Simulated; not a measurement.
# Sm2O2I2, PBE +U: a self-consistent calculation at fixed positions

Program: an electronic-structure code (development build), plane waves with its own PAW datasets. The cell is a known structure type with other elements put in, then strained and with its atoms displaced. It was generated, and needn't be a real material.

## Input

Lengths are in Å, energies in eV and positions fractional. Keys for the starting density, mixing and convergence are left out.

```yaml
crystal:
  lattice:
    - [4.055414, 0.000398, -0.045447]
    - [0.000398, 4.126534, 0.00894]
    - [-0.100083, 0.019688, 9.05396]
  atoms:
    - { symbol: Sm, position: [0.981266, 0.457954, 0.124215], spin: 5.0 }
    - { symbol: Sm, position: [0.496535, 0.978444, 0.843599], spin: 5.0 }
    - { symbol: O, position: [0.999929, 0.002407, 0.973537], spin: 0.0 }
    - { symbol: O, position: [0.501676, 0.501752, 0.987382], spin: 0.0 }
    - { symbol: I, position: [0.990749, 0.4908, 0.644889], spin: 0.0 }
    - { symbol: I, position: [0.533978, 0.0533, 0.351746], spin: 0.0 }
kpoints:
  mp_grid: { grid: [5, 4, 2], shift: [0.5, 0.0, 0.5] }
magnetization:
  spin_polarized: true
scf:
  occupations: { method: fermi_dirac }
hamiltonian:
  pseudopotentials: { kind: paw }
  xc: pbe
  hubbard:
    projectors: all-electron-ortho-atomic
    sites: [{ species: Sm, l: f, u: 4.73, j: 0.93 }]
basis:
  ecutwfc: 420
```

## Result

- Free energy: -32658.3174 eV per cell, -5443.0529 eV per atom (its zero depends on the PAW datasets)
- Energy extrapolated to zero smearing: -32658.3132 eV per cell
- Valence electrons: 78
- k-points at the start of the run: 20
- Spin: collinear
- Total spin moment of the cell: about 10.0 μB

Electrons near each atom are the smooth valence density's integral over a sphere (radii in Å: Sm 1.40, O 0.95, I 1.40). The spheres may overlap, only waves up to 11 Å⁻¹ are summed, and the values aren't ionic charges. The spin moments are the program's own, from other spheres that don't overlap.

| Atom | Electrons | Spin moment, μB |
|---|---|---|
| Sm 1 | 13.54 | 4.89 |
| Sm 2 | 13.55 | 4.89 |
| O 3 | 5.65 | -0.06 |
| O 4 | 5.65 | -0.06 |
| I 5 | 15.15 | -0.02 |
| I 6 | 15.12 | -0.03 |

Long-wave Fourier components of the smooth valence density, as the integral over the cell of the density times exp(-iG·r), in electrons:

| h k l | d, Å | Re | Im |
|---|---|---|---|
| 0 0 1 | 9.052 | 10.9 | 3.12 |
| 0 0 2 | 4.526 | -0.89 | 1.65 |
| 0 1 0 | 4.127 | -0.42 | -6.33 |
| 1 0 0 | 4.055 | 0.20 | 4.49 |
| 0 1 1 | 3.761 | -6.56 | -1.07 |
| 0 1 -1 | 3.749 | 4.83 | 4.28 |
| 1 0 -1 | 3.732 | -1.40 | -4.74 |
| 1 0 1 | 3.670 | 3.61 | 2.47 |
| 0 1 2 | 3.056 | -4.58 | 37.2 |
| 1 0 -2 | 3.054 | 3.95 | 34.9 |
| 0 1 -2 | 3.043 | -3.18 | -35.7 |
| 0 0 3 | 3.017 | 12.9 | -0.69 |
| 1 0 2 | 2.987 | 3.23 | -35.5 |
| 1 1 0 | 2.893 | -25.0 | -0.60 |

This state isn't known to be the ground state. An open f shell has many self-consistent states, and a run often ends in a higher one.
